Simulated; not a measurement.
# O6Te2, PBE: a self-consistent calculation at fixed positions

Program: an electronic-structure code (development build), plane waves with its own PAW datasets. The cell matches entry 1535876 of the Crystallography Open Database, at 1.047 times its volume per atom.

## Input

Lengths are in Å, energies in eV and positions fractional. Keys for the starting density, mixing and convergence are left out.

```yaml
crystal:
  lattice:
    - [2.350186, -4.382167, 0.0]
    - [0.0, 2.821294, -4.094764]
    - [5.260595, 0.0, 0.0]
  atoms:
    - { symbol: O, position: [0.1, 0.75, 0.75] }
    - { symbol: O, position: [0.5, 0.35, 0.75] }
    - { symbol: O, position: [0.9, 0.15, 0.75] }
    - { symbol: O, position: [0.9, 0.25, 0.25] }
    - { symbol: O, position: [0.5, 0.65, 0.25] }
    - { symbol: O, position: [0.1, 0.85, 0.25] }
    - { symbol: Te, position: [0.0, 0.0, 0.0] }
    - { symbol: Te, position: [0.0, 0.5, 0.5] }
kpoints:
  mp_grid: { grid: [5, 5, 4], shift: [0.5, 0.0, 0.0] }
magnetization:
  spin_polarized: false
scf:
  occupations: { method: fermi_dirac }
  lower_state_search: "off"
hamiltonian:
  pseudopotentials: { kind: paw }
  xc: pbe
basis:
  ecutwfc: 420
```

## Result

- Free energy: -17354.9448 eV per cell, -2169.3681 eV per atom (its zero depends on the PAW datasets)
- Energy extrapolated to zero smearing: -17354.9447 eV per cell
- Valence electrons: 68
- k-points at the start of the run: 33
- Spin: not polarised

Electrons near each atom are the smooth valence density's integral over a sphere (radii in Å: O 0.95, Te 1.40). The spheres may overlap, only waves up to 11 Å⁻¹ are summed, and the values aren't ionic charges.

| Atom | Electrons |
|---|---|
| O 1 | 5.88 |
| O 2 | 5.88 |
| O 3 | 5.88 |
| O 4 | 5.88 |
| O 5 | 5.88 |
| O 6 | 5.88 |
| Te 7 | 15.65 |
| Te 8 | 15.65 |

Long-wave Fourier components of the smooth valence density, as its integral over the cell times exp(-iG·r), in electrons:

| h k l | d, Å | Re | Im |
|---|---|---|---|
| 1 0 0 | 3.609 | 26.7 | 0.00 |
| 1 -1 1 | 3.609 | 26.7 | 0.00 |
| 0 1 1 | 3.609 | 26.7 | 0.00 |
| 1 -1 -1 | 2.622 | 11.0 | 0.00 |
| 0 1 -1 | 2.622 | 11.0 | 0.00 |
| 1 0 2 | 2.622 | 11.0 | 0.00 |
| 1 -2 0 | 2.486 | 5.24 | 0.00 |
| 2 -1 1 | 2.486 | 5.24 | 0.00 |
| 1 1 1 | 2.486 | 5.24 | 0.00 |
| 0 0 2 | 2.204 | -7.10 | 0.00 |
| 1 -2 1 | 2.166 | -14.4 | 0.00 |
| 1 -2 -1 | 2.166 | 14.4 | 0.00 |
| 2 -1 0 | 2.166 | -14.4 | 0.00 |
| 1 1 0 | 2.166 | 14.4 | 0.00 |

This state isn't known to be the ground state.
